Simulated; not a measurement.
# Li6As2Ge2, r2SCAN: a self-consistent calculation at fixed positions

Program: an electronic-structure code (development build), plane waves with its own PAW datasets. The cell is a known structure type with other elements put in, at an estimated volume. It was generated, and needn't be a real material.

## Input

Lengths are in Å, energies in eV and positions fractional. Keys for the starting density, mixing and convergence are left out.

```yaml
crystal:
  lattice:
    - [5.715516, 0.0, 0.0]
    - [-2.857758, 4.949785, 0.0]
    - [-2.857758, 1.649928, 5.720242]
  atoms:
    - { symbol: Li, position: [0.9112, 0.7188, 0.7446] }
    - { symbol: Li, position: [0.2812, 0.4478, 0.7446] }
    - { symbol: Li, position: [0.5522, 0.0888, 0.7446] }
    - { symbol: Li, position: [0.0888, 0.2812, 0.2554] }
    - { symbol: Li, position: [0.7188, 0.5522, 0.2554] }
    - { symbol: Li, position: [0.4478, 0.9112, 0.2554] }
    - { symbol: As, position: [0.3302, 0.6698, 0.9906] }
    - { symbol: As, position: [0.6698, 0.3302, 0.0094] }
    - { symbol: Ge, position: [0.059, 0.941, 0.177] }
    - { symbol: Ge, position: [0.941, 0.059, 0.823] }
kpoints:
  mp_grid: { grid: [4, 4, 3], shift: [0.0, 0.0, 0.0] }
magnetization:
  spin_polarized: false
scf:
  occupations: { method: fermi_dirac }
  lower_state_search: "off"
hamiltonian:
  pseudopotentials: { kind: paw }
  xc: r2scan
basis:
  ecutwfc: 500
```

## Result

- Free energy: -19561.9436 eV per cell, -1956.1944 eV per atom (its zero depends on the PAW datasets)
- Energy extrapolated to zero smearing: -19561.8737 eV per cell
- Valence electrons: 76
- k-points at the start of the run: 26
- Spin: not polarised

Electrons near each atom are the smooth valence density's integral over a sphere (radii in Å: Li 1.40, As 1.40, Ge 1.40). The spheres may overlap, only waves up to 11 Å⁻¹ are summed, and the values aren't ionic charges.

| Atom | Electrons |
|---|---|
| Li 1 | 3.25 |
| Li 2 | 3.25 |
| Li 3 | 3.25 |
| Li 4 | 3.25 |
| Li 5 | 3.25 |
| Li 6 | 3.25 |
| As 7 | 14.15 |
| As 8 | 14.15 |
| Ge 9 | 13.46 |
| Ge 10 | 13.46 |

Long-wave Fourier components of the smooth valence density, as its integral over the cell times exp(-iG·r), in electrons:

| h k l | d, Å | Re | Im |
|---|---|---|---|
| 0 0 1 | 5.720 | 37.4 | 0.00 |
| 0 1 0 | 4.756 | 8.58 | 0.00 |
| 1 0 0 | 4.756 | 8.58 | 0.00 |
| 1 -1 -1 | 4.756 | 8.58 | 0.00 |
| 0 1 1 | 4.287 | 3.27 | 0.00 |
| 1 0 -1 | 4.287 | 3.26 | 0.00 |
| 1 -1 0 | 4.287 | 3.27 | 0.00 |
| 0 1 -1 | 3.242 | -6.99 | 0.00 |
| 1 -1 -2 | 3.242 | -7.00 | 0.00 |
| 1 0 1 | 3.242 | -7.00 | 0.00 |
| 0 0 2 | 2.860 | -3.28 | 0.00 |
| 1 1 0 | 2.858 | 33.3 | 0.00 |
| 1 -2 -1 | 2.858 | 33.3 | 0.00 |
| 2 -1 -1 | 2.858 | 33.3 | 0.00 |

This state isn't known to be the ground state.
